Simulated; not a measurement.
# Ni2Dy, r2SCAN: a self-consistent calculation at fixed positions

Program: an electronic-structure code (development build), plane waves with its own PAW datasets. The cell is a known structure type with other elements put in, then strained and with its atoms displaced. It was generated, and needn't be a real material.

## Input

Lengths are in Å, energies in eV and positions fractional. Keys for the starting density, mixing and convergence are left out.

```yaml
crystal:
  lattice:
    - [4.181469, -0.009093, 0.006139]
    - [-2.098609, 3.426155, -0.01827]
    - [0.005377, -0.015375, 3.68355]
  atoms:
    - { symbol: Ni, position: [0.355176, 0.689785, 0.461376] }
    - { symbol: Ni, position: [0.654887, 0.358378, 0.468783] }
    - { symbol: Dy, position: [0.976929, 0.988545, 0.016934] }
kpoints:
  mp_grid: { grid: [5, 5, 5], shift: [0.5, 0.5, 0.0] }
magnetization:
  spin_polarized: false
scf:
  occupations: { method: fermi_dirac }
  lower_state_search: standard
hamiltonian:
  pseudopotentials: { kind: paw }
  xc: r2scan
basis:
  ecutwfc: 500
```

## Result

- Free energy: -22304.5973 eV per cell, -7434.8658 eV per atom (its zero depends on the PAW datasets)
- Energy extrapolated to zero smearing: -22304.4255 eV per cell
- Valence electrons: 56
- k-points at the start of the run: 63
- Spin: not polarised

Electrons near each atom are the smooth valence density's integral over a sphere (radii in Å: Ni 1.38, Dy 1.40). The spheres may overlap, only waves up to 11 Å⁻¹ are summed, and the values aren't ionic charges.

| Atom | Electrons |
|---|---|
| Ni 1 | 17.76 |
| Ni 2 | 17.77 |
| Dy 3 | 17.84 |

Long-wave Fourier components of the smooth valence density, as its integral over the cell times exp(-iG·r), in electrons:

| h k l | d, Å | Re | Im |
|---|---|---|---|
| 0 0 1 | 3.683 | -14.8 | -8.03 |
| 1 -1 0 | 3.575 | 2.40 | -0.38 |
| 1 0 0 | 3.561 | -3.37 | 2.59 |
| 0 1 0 | 3.421 | -0.75 | 3.21 |
| 1 -1 1 | 2.574 | 21.1 | 3.15 |
| 1 0 -1 | 2.563 | 25.5 | -1.03 |
| 1 0 1 | 2.558 | 25.1 | 3.09 |
| 1 -1 -1 | 2.557 | 20.3 | 1.03 |
| 0 1 -1 | 2.518 | 22.0 | -2.43 |
| 0 1 1 | 2.496 | 23.8 | 0.51 |
| 2 -1 0 | 2.091 | 30.0 | 3.83 |
| 1 -2 0 | 2.006 | 28.8 | 5.61 |
| 1 1 0 | 1.999 | 28.9 | -1.96 |
| 0 0 2 | 1.842 | 25.1 | 6.64 |

This state isn't known to be the ground state.
